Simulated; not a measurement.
# YRh3B, PBE: a self-consistent calculation at fixed positions

Program: an electronic-structure code (development build), plane waves with its own PAW datasets. The cell is strained, with displaced atoms. It was generated, and needn't be a real material.

## Input

Lengths are in Å, energies in eV and positions fractional. Keys for the starting density, mixing and convergence are left out.

```yaml
crystal:
  lattice:
    - [4.130719, -0.021147, -0.005231]
    - [-0.021147, 4.146514, 0.133936]
    - [-0.005231, 0.133936, 4.228835]
  atoms:
    - { symbol: "Y", position: [0.973893, 0.979896, 0.009503] }
    - { symbol: Rh, position: [0.99485, 0.496985, 0.536237] }
    - { symbol: Rh, position: [0.504063, 0.997123, 0.494468] }
    - { symbol: Rh, position: [0.50487, 0.497633, 0.029001] }
    - { symbol: B, position: [0.460271, 0.492188, 0.482965] }
kpoints:
  mp_grid: { grid: [4, 4, 4], shift: [0.5, 0.5, 0.0] }
magnetization:
  spin_polarized: false
scf:
  occupations: { method: fermi_dirac, width: 0.0244 }
  lower_state_search: "off"
hamiltonian:
  pseudopotentials: { kind: paw }
  xc: pbe
basis:
  ecutwfc: 420
```

## Result

- Free energy: -23216.6140 eV per cell, -4643.3228 eV per atom (its zero depends on the PAW datasets)
- Energy extrapolated to zero smearing: -23216.6081 eV per cell
- Valence electrons: 65
- k-points at the start of the run: 32
- Spin: not polarised

Electrons near each atom are the smooth valence density's integral over a sphere (radii in Å: Y 1.40, Rh 1.40, B 1.15). The spheres may overlap, only waves up to 11 Å⁻¹ are summed, and the values aren't ionic charges.

| Atom | Electrons |
|---|---|
| Y 1 | 9.05 |
| Rh 2 | 16.55 |
| Rh 3 | 16.52 |
| Rh 4 | 16.54 |
| B 5 | 3.61 |

Long-wave Fourier components of the smooth valence density, as its integral over the cell times exp(-iG·r), in electrons:

| h k l | d, Å | Re | Im |
|---|---|---|---|
| 0 0 1 | 4.222 | -7.94 | -0.54 |
| 0 1 0 | 4.140 | -8.04 | 0.60 |
| 1 0 0 | 4.131 | -8.02 | 1.84 |
| 0 1 1 | 3.055 | -4.23 | -0.39 |
| 1 0 -1 | 2.956 | -3.80 | -3.62 |
| 1 0 1 | 2.950 | -3.79 | 5.47 |
| 1 -1 0 | 2.939 | -4.12 | 0.33 |
| 1 1 0 | 2.909 | -4.35 | 1.26 |
| 0 1 -1 | 2.866 | -4.30 | 1.48 |
| 1 -1 -1 | 2.467 | 29.1 | 2.93 |
| 1 1 1 | 2.446 | 28.9 | -2.54 |
| 1 -1 1 | 2.361 | 27.7 | -4.15 |
| 1 1 -1 | 2.349 | 27.2 | 4.43 |
| 0 0 2 | 2.111 | 24.1 | -5.48 |

This state isn't known to be the ground state.
